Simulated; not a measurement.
# Li2AuIn, PBE: a self-consistent calculation at fixed positions

Program: an electronic-structure code (development build), plane waves with its own PAW datasets. The cell is a known structure type with other elements put in, at an estimated volume. It was generated, and needn't be a real material.

## Input

Lengths are in Å, energies in eV and positions fractional. Keys for the starting density, mixing and convergence are left out.

```yaml
crystal:
  lattice:
    - [0.0, 3.312236, 3.312236]
    - [3.312236, 0.0, 3.312236]
    - [3.312236, 3.312236, 0.0]
  atoms:
    - { symbol: Li, position: [0.25, 0.25, 0.25] }
    - { symbol: Au, position: [0.75, 0.75, 0.75] }
    - { symbol: In, position: [0.0, 0.0, 0.0] }
    - { symbol: Li, position: [0.5, 0.5, 0.5] }
kpoints:
  mp_grid: { grid: [5, 5, 5], shift: [0.0, 0.0, 0.0] }
magnetization:
  spin_polarized: false
scf:
  occupations: { method: fermi_dirac }
  lower_state_search: "off"
hamiltonian:
  pseudopotentials: { kind: paw }
  xc: pbe
basis:
  ecutwfc: 420
```

## Result

- Free energy: -19158.4619 eV per cell, -4789.6155 eV per atom (its zero depends on the PAW datasets)
- Energy extrapolated to zero smearing: -19158.4361 eV per cell
- Valence electrons: 38
- k-points at the start of the run: 10
- Spin: not polarised

Electrons near each atom are the smooth valence density's integral over a sphere (radii in Å: Li 1.40, Au 1.40, In 1.40). The spheres may overlap, only waves up to 11 Å⁻¹ are summed, and the values aren't ionic charges.

| Atom | Electrons |
|---|---|
| Li 1 | 2.63 |
| Au 2 | 17.81 |
| In 3 | 11.48 |
| Li 4 | 2.65 |

Long-wave Fourier components of the smooth valence density, as its integral over the cell times exp(-iG·r), in electrons:

| h k l | d, Å | Re | Im |
|---|---|---|---|
| 0 0 1 | 3.825 | 6.94 | 11.9 |
| 0 1 0 | 3.825 | 6.94 | 11.9 |
| 1 0 0 | 3.825 | 6.94 | 11.9 |
| 1 1 1 | 3.825 | 6.94 | -11.9 |
| 0 1 1 | 3.312 | -4.49 | 0.00 |
| 1 0 1 | 3.312 | -4.49 | 0.00 |
| 1 1 0 | 3.312 | -4.49 | 0.00 |
| 0 1 -1 | 2.342 | 17.9 | 0.00 |
| 1 0 -1 | 2.342 | 17.9 | 0.00 |
| 1 1 2 | 2.342 | 17.9 | 0.00 |
| 1 2 1 | 2.342 | 17.9 | 0.00 |
| 1 -1 0 | 2.342 | 17.9 | 0.00 |
| 2 1 1 | 2.342 | 17.9 | 0.00 |
| 0 1 2 | 1.997 | 3.24 | -5.49 |

This state isn't known to be the ground state.
